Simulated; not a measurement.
# W2Co2InC, a composed functional: a self-consistent calculation at fixed positions

Program: an electronic-structure code (development build), plane waves with its own PAW datasets. The cell is a known structure type with other elements put in, at an estimated volume. It was generated, and needn't be a real material.

## Input

Lengths are in Å, energies in eV and positions fractional. Keys for the starting density, mixing and convergence are left out.

```yaml
crystal:
  lattice:
    - [-1.905263, 2.821764, 4.080926]
    - [3.810525, 0.0, 0.0]
    - [1.905263, 2.821764, -4.080926]
  atoms:
    - { symbol: W, position: [0.19019, 0.69019, 0.80981] }
    - { symbol: W, position: [0.80981, 0.30981, 0.19019] }
    - { symbol: Co, position: [0.29263, 0.0, 0.29263] }
    - { symbol: Co, position: [0.70737, 0.0, 0.70737] }
    - { symbol: In, position: [0.5, 0.5, 0.5] }
    - { symbol: C, position: [0.0, 0.0, 0.0] }
kpoints:
  mp_grid: { grid: [3, 3, 3], shift: [0, 0, 0] }
magnetization:
  spin_polarized: false
scf:
  occupations: { method: fermi_dirac, width: 0.0285 }
hamiltonian:
  pseudopotentials: { kind: paw }
  xc:
    exchange: pbe
    correlation: pbe
    exx: { coeff: 0.322, omega: 0.26 }
basis:
  ecutwfc: 420
```

## Result

The hybrid ran on the mesh above. Its free energy and density were then corrected to a 4×5×4 mesh, by adding the change that a PBE run showed between the two meshes.

- Free energy: -36863.4866 eV per cell, -6143.9144 eV per atom (its zero depends on the PAW datasets)
- Valence electrons: 79
- k-points at the start of the run: 8
- Spin: not polarised

Electrons near each atom are the smooth valence density's integral over a sphere (radii in Å: W 1.40, Co 1.39, In 1.40, C 1.06). The spheres may overlap, only waves up to 11 Å⁻¹ are summed, and the values aren't ionic charges.

| Atom | Electrons |
|---|---|
| W 1 | 11.87 |
| W 2 | 11.87 |
| Co 3 | 18.04 |
| Co 4 | 18.04 |
| In 5 | 12.24 |
| C 6 | 4.33 |

Long-wave Fourier components of the smooth valence density, as its integral over the cell times exp(-iG·r), in electrons:

| h k l | d, Å | Re | Im |
|---|---|---|---|
| 0 0 1 | 4.642 | -7.27 | 0.00 |
| 1 0 0 | 4.642 | -7.27 | 0.00 |
| 1 0 -1 | 4.081 | 27.2 | 0.00 |
| 0 1 0 | 3.453 | 15.2 | 0.00 |
| 1 -1 -1 | 3.453 | 15.2 | 0.00 |
| 0 1 1 | 3.158 | -11.8 | 0.00 |
| 1 -1 0 | 3.158 | -11.8 | 0.00 |
| 1 0 1 | 2.822 | 1.26 | 0.00 |
| 0 1 -1 | 2.498 | 10.3 | 0.00 |
| 1 1 0 | 2.498 | 10.3 | 0.00 |
| 1 -1 -2 | 2.498 | 10.3 | 0.00 |
| 2 -1 -1 | 2.498 | 10.3 | 0.00 |
| 1 0 -2 | 2.451 | -20.1 | 0.00 |
| 2 0 -1 | 2.451 | -20.1 | 0.00 |

This state isn't known to be the ground state.
